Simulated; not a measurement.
# Ga2Pr2, a composed functional: a self-consistent calculation at fixed positions

Program: an electronic-structure code (development build), plane waves with its own PAW datasets. The cell matches entry 1523849 of the Crystallography Open Database, at 1.003 times its volume per atom.

## Input

Lengths are in Å, energies in eV and positions fractional. Keys for the starting density, mixing and convergence are left out.

```yaml
crystal:
  lattice:
    - [2.22844148, 5.67171392, 0.0]
    - [2.22844148, -5.67171392, 0.0]
    - [0.0, 0.0, -4.19960107]
  atoms:
    - { symbol: Ga, position: [0.356, 0.644, 0.75] }
    - { symbol: Ga, position: [0.644, 0.356, 0.25] }
    - { symbol: Pr, position: [0.075, 0.925, 0.75], spin: 2.0 }
    - { symbol: Pr, position: [0.925, 0.075, 0.25], spin: 2.0 }
kpoints:
  mp_grid: { grid: [4, 4, 4], shift: [0, 0, 0] }
magnetization:
  spin_polarized: true
scf:
  occupations: { method: cold, width: 0.2663 }
hamiltonian:
  pseudopotentials: { kind: paw }
  xc:
    exchange: hjs_pbesol
    correlation: pbesol
    exx: { coeff: 0.327, omega: 0.291 }
basis:
  ecutwfc: 420
```

## Result

- Free energy: -21272.7603 eV per cell, -5318.1901 eV per atom (its zero depends on the PAW datasets)
- Energy extrapolated to zero smearing: -21272.7644 eV per cell
- Valence electrons: 52
- k-points at the start of the run: 21
- Spin: collinear
- Total spin moment of the cell: about 4.5 μB

Electrons near each atom are the smooth valence density's integral over a sphere (radii in Å: Ga 1.40, Pr 1.40). The spheres may overlap, only waves up to 11 Å⁻¹ are summed, and the values aren't ionic charges. The spin moments are the program's own, from other spheres that don't overlap.

| Atom | Electrons | Spin moment, μB |
|---|---|---|
| Ga 1 | 11.84 | 0.04 |
| Ga 2 | 11.84 | 0.04 |
| Pr 3 | 10.68 | 2.03 |
| Pr 4 | 10.68 | 2.03 |

Long-wave Fourier components of the smooth valence density, as its integral over the cell times exp(-iG·r), in electrons:

| h k l | d, Å | Re | Im |
|---|---|---|---|
| 1 -1 0 | 5.672 | 6.28 | 0.00 |
| 0 1 0 | 4.148 | 1.30 | 0.00 |
| 1 0 0 | 4.148 | 1.30 | 0.00 |
| 1 -1 1 | 3.375 | -8.39 | 0.01 |
| 1 -1 -1 | 3.375 | 8.39 | 0.01 |
| 0 1 1 | 2.951 | -18.9 | 0.00 |
| 0 1 -1 | 2.951 | 18.9 | -0.01 |
| 1 0 1 | 2.951 | 18.9 | 0.00 |
| 1 0 -1 | 2.951 | -18.9 | 0.01 |
| 1 -2 0 | 2.883 | 17.8 | -0.01 |
| 2 -1 0 | 2.883 | 17.8 | 0.01 |
| 2 -2 0 | 2.836 | -18.5 | 0.00 |
| 1 -2 1 | 2.377 | 13.8 | 0.00 |
| 1 -2 -1 | 2.377 | -13.8 | 0.00 |

This state isn't known to be the ground state. An open f shell has many self-consistent states, and a run often ends in a higher one.
